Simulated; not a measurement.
# C4, a composed functional: a self-consistent calculation at fixed positions

Program: an electronic-structure code (development build), plane waves with its own PAW datasets. The cell is a known structure type with other elements put in, at an estimated volume. It was generated, and needn't be a real material.

## Input

Lengths are in Å, energies in eV and positions fractional. Keys for the starting density, mixing and convergence are left out.

```yaml
crystal:
  lattice:
    - [2.452255, 0.0, 0.0]
    - [1.226127, -3.876106, 0.0]
    - [0.0, 0.0, -3.238198]
  atoms:
    - { symbol: C, position: [0.10162, 0.79676, 0.91932] }
    - { symbol: C, position: [0.39838, 0.20324, 0.41932] }
    - { symbol: C, position: [0.89838, 0.20324, 0.08068] }
    - { symbol: C, position: [0.60162, 0.79676, 0.58068] }
kpoints:
  mp_grid: { grid: [8, 5, 6], shift: [0.5, 0.0, 0.0] }
magnetization:
  spin_polarized: false
scf:
  occupations: { method: gaussian, width: 0.0234 }
  lower_state_search: "off"
hamiltonian:
  pseudopotentials: { kind: paw }
  xc: { exchange: r2scan, correlation: pbesol }
basis:
  ecutwfc: 500
```

## Result

- Free energy: -999.0309 eV per cell, -249.7577 eV per atom (its zero depends on the PAW datasets)
- Energy extrapolated to zero smearing: -999.0307 eV per cell
- Valence electrons: 16
- k-points at the start of the run: 80
- Spin: not polarised

Electrons near each atom are the smooth valence density's integral over a sphere (radii in Å: C 1.06). The spheres may overlap, only waves up to 11 Å⁻¹ are summed, and the values aren't ionic charges.

| Atom | Electrons |
|---|---|
| C 1 | 3.88 |
| C 2 | 3.88 |
| C 3 | 3.88 |
| C 4 | 3.88 |

Long-wave Fourier components of the smooth valence density, as its integral over the cell times exp(-iG·r), in electrons:

| h k l | d, Å | Re | Im |
|---|---|---|---|
| 0 1 0 | 3.876 | 3.21 | 0.00 |
| 0 1 1 | 2.485 | -3.24 | 0.00 |
| 0 1 -1 | 2.485 | 3.24 | 0.00 |
| 0 2 0 | 1.938 | -3.61 | 0.00 |
| 1 0 1 | 1.896 | 2.83 | 0.00 |
| 1 0 -1 | 1.896 | 2.83 | 0.00 |
| 1 1 1 | 1.896 | 2.84 | 0.00 |
| 1 1 -1 | 1.896 | 2.84 | 0.00 |
| 0 2 1 | 1.663 | -0.75 | 0.00 |
| 0 2 -1 | 1.663 | 0.75 | 0.00 |
| 0 0 2 | 1.619 | 1.13 | 0.00 |
| 1 -1 1 | 1.559 | -0.42 | 0.00 |
| 1 -1 -1 | 1.559 | -0.42 | 0.00 |
| 1 2 1 | 1.559 | -0.42 | 0.00 |

This state isn't known to be the ground state.
